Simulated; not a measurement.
# CsCo2Sn2, PBE: a self-consistent calculation at fixed positions

Program: an electronic-structure code (development build), plane waves with its own PAW datasets. The cell is a known structure type with other elements put in, then strained and with its atoms displaced. It was generated, and needn't be a real material.

## Input

Lengths are in Å, energies in eV and positions fractional. Keys for the starting density, mixing and convergence are left out.

```yaml
crystal:
  lattice:
    - [0.089131, 4.02197, 0.007015]
    - [4.04479, 0.089131, -0.080832]
    - [2.214175, 2.042775, -7.386464]
  atoms:
    - { symbol: Cs, position: [0.9947, 0.029022, 0.977191] }
    - { symbol: Co, position: [0.765865, 0.275703, 0.488251] }
    - { symbol: Co, position: [0.227892, 0.778008, 0.496345] }
    - { symbol: Sn, position: [0.380109, 0.374703, 0.264508] }
    - { symbol: Sn, position: [0.610458, 0.678636, 0.72387] }
kpoints:
  mp_grid: { grid: [5, 5, 3], shift: [0.0, 0.0, 0.5] }
magnetization:
  spin_polarized: false
scf:
  occupations: { method: fermi_dirac }
  lower_state_search: "off"
hamiltonian:
  pseudopotentials: { kind: paw }
  xc: pbe
basis:
  ecutwfc: 420
```

## Result

- Free energy: -27969.8149 eV per cell, -5593.9630 eV per atom (its zero depends on the PAW datasets)
- Energy extrapolated to zero smearing: -27969.7136 eV per cell
- Valence electrons: 71
- k-points at the start of the run: 38
- Spin: not polarised

Electrons near each atom are the smooth valence density's integral over a sphere (radii in Å: Cs 1.40, Co 1.39, Sn 1.40). The spheres may overlap, only waves up to 11 Å⁻¹ are summed, and the values aren't ionic charges.

| Atom | Electrons |
|---|---|
| Cs 1 | 6.76 |
| Co 2 | 16.46 |
| Co 3 | 16.46 |
| Sn 4 | 12.37 |
| Sn 5 | 12.39 |

Long-wave Fourier components of the smooth valence density, as its integral over the cell times exp(-iG·r), in electrons:

| h k l | d, Å | Re | Im |
|---|---|---|---|
| 0 0 1 | 7.345 | -28.1 | -0.63 |
| 0 1 1 | 3.935 | -10.9 | 1.84 |
| 1 0 0 | 3.881 | -6.92 | -0.22 |
| 1 0 1 | 3.872 | -9.24 | -0.13 |
| 0 1 0 | 3.856 | -6.59 | 1.06 |
| 0 0 2 | 3.672 | 13.0 | 2.49 |
| 0 1 2 | 3.179 | 17.8 | -1.01 |
| 1 0 -1 | 3.114 | 12.0 | -0.32 |
| 1 0 2 | 3.099 | 19.5 | 2.70 |
| 0 1 -1 | 3.056 | 17.5 | -4.00 |
| 1 1 1 | 2.914 | -5.90 | 0.85 |
| 1 -1 0 | 2.788 | -6.45 | -1.02 |
| 1 1 2 | 2.733 | 24.1 | -0.78 |
| 1 1 0 | 2.686 | 24.0 | -3.62 |

This state isn't known to be the ground state.
